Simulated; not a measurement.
# Be8B2, PBE: a self-consistent calculation at fixed positions

Program: an electronic-structure code (development build), plane waves with its own PAW datasets. The cell is strained, with displaced atoms. It was generated, and needn't be a real material.

## Input

Lengths are in Å, energies in eV and positions fractional. Keys for the starting density, mixing and convergence are left out.

```yaml
crystal:
  lattice:
    - [3.26997, 0.046725, -0.082832]
    - [0.046725, 3.328838, 0.087886]
    - [-0.173335, 0.183911, 6.756173]
  atoms:
    - { symbol: Be, position: [0.981615, 0.945731, 0.986145] }
    - { symbol: Be, position: [0.540825, 0.439742, 0.020916] }
    - { symbol: Be, position: [0.970208, 0.497953, 0.497667] }
    - { symbol: Be, position: [0.476188, 0.032411, 0.511683] }
    - { symbol: B, position: [0.031048, 0.478227, 0.207018] }
    - { symbol: B, position: [0.473822, 0.960893, 0.845524] }
    - { symbol: Be, position: [0.036042, 0.035129, 0.282939] }
    - { symbol: Be, position: [0.470293, 0.54123, 0.322126] }
    - { symbol: Be, position: [0.50451, 0.567642, 0.715299] }
    - { symbol: Be, position: [0.926981, 0.035388, 0.682829] }
kpoints:
  mp_grid: { grid: [6, 5, 3], shift: [0.0, 0.0, 0.0] }
magnetization:
  spin_polarized: false
scf:
  occupations: { method: fermi_dirac }
  lower_state_search: "off"
hamiltonian:
  pseudopotentials: { kind: paw }
  xc: pbe
basis:
  ecutwfc: 420
```

## Result

- Free energy: -1050.7991 eV per cell, -105.0799 eV per atom (its zero depends on the PAW datasets)
- Energy extrapolated to zero smearing: -1050.7800 eV per cell
- Valence electrons: 22
- k-points at the start of the run: 46
- Spin: not polarised

Electrons near each atom are the smooth valence density's integral over a sphere (radii in Å: Be 1.31, B 1.15). The spheres may overlap, only waves up to 11 Å⁻¹ are summed, and the values aren't ionic charges.

| Atom | Electrons |
|---|---|
| Be 1 | 2.61 |
| Be 2 | 2.47 |
| Be 3 | 2.76 |
| Be 4 | 2.70 |
| B 5 | 3.49 |
| B 6 | 3.34 |
| Be 7 | 3.06 |
| Be 8 | 3.08 |
| Be 9 | 2.85 |
| Be 10 | 2.85 |

Long-wave Fourier components of the smooth valence density, as its integral over the cell times exp(-iG·r), in electrons:

| h k l | d, Å | Re | Im |
|---|---|---|---|
| 0 0 1 | 6.742 | 0.10 | -0.33 |
| 0 0 2 | 3.371 | -1.50 | 0.58 |
| 0 1 0 | 3.324 | 0.01 | 0.18 |
| 1 0 0 | 3.266 | -0.05 | -0.24 |
| 0 1 1 | 3.048 | -0.24 | 3.17 |
| 1 0 -1 | 3.001 | 0.31 | 2.65 |
| 0 1 -1 | 2.919 | 1.17 | -2.46 |
| 1 0 1 | 2.881 | -0.99 | -2.60 |
| 0 1 2 | 2.434 | 0.09 | 1.11 |
| 1 0 -2 | 2.409 | -0.83 | 1.92 |
| 1 1 0 | 2.366 | -0.77 | -0.50 |
| 0 1 -2 | 2.305 | 0.82 | -1.16 |
| 1 -1 0 | 2.295 | -0.86 | 0.60 |
| 1 0 2 | 2.287 | -0.16 | -0.90 |

This state isn't known to be the ground state.
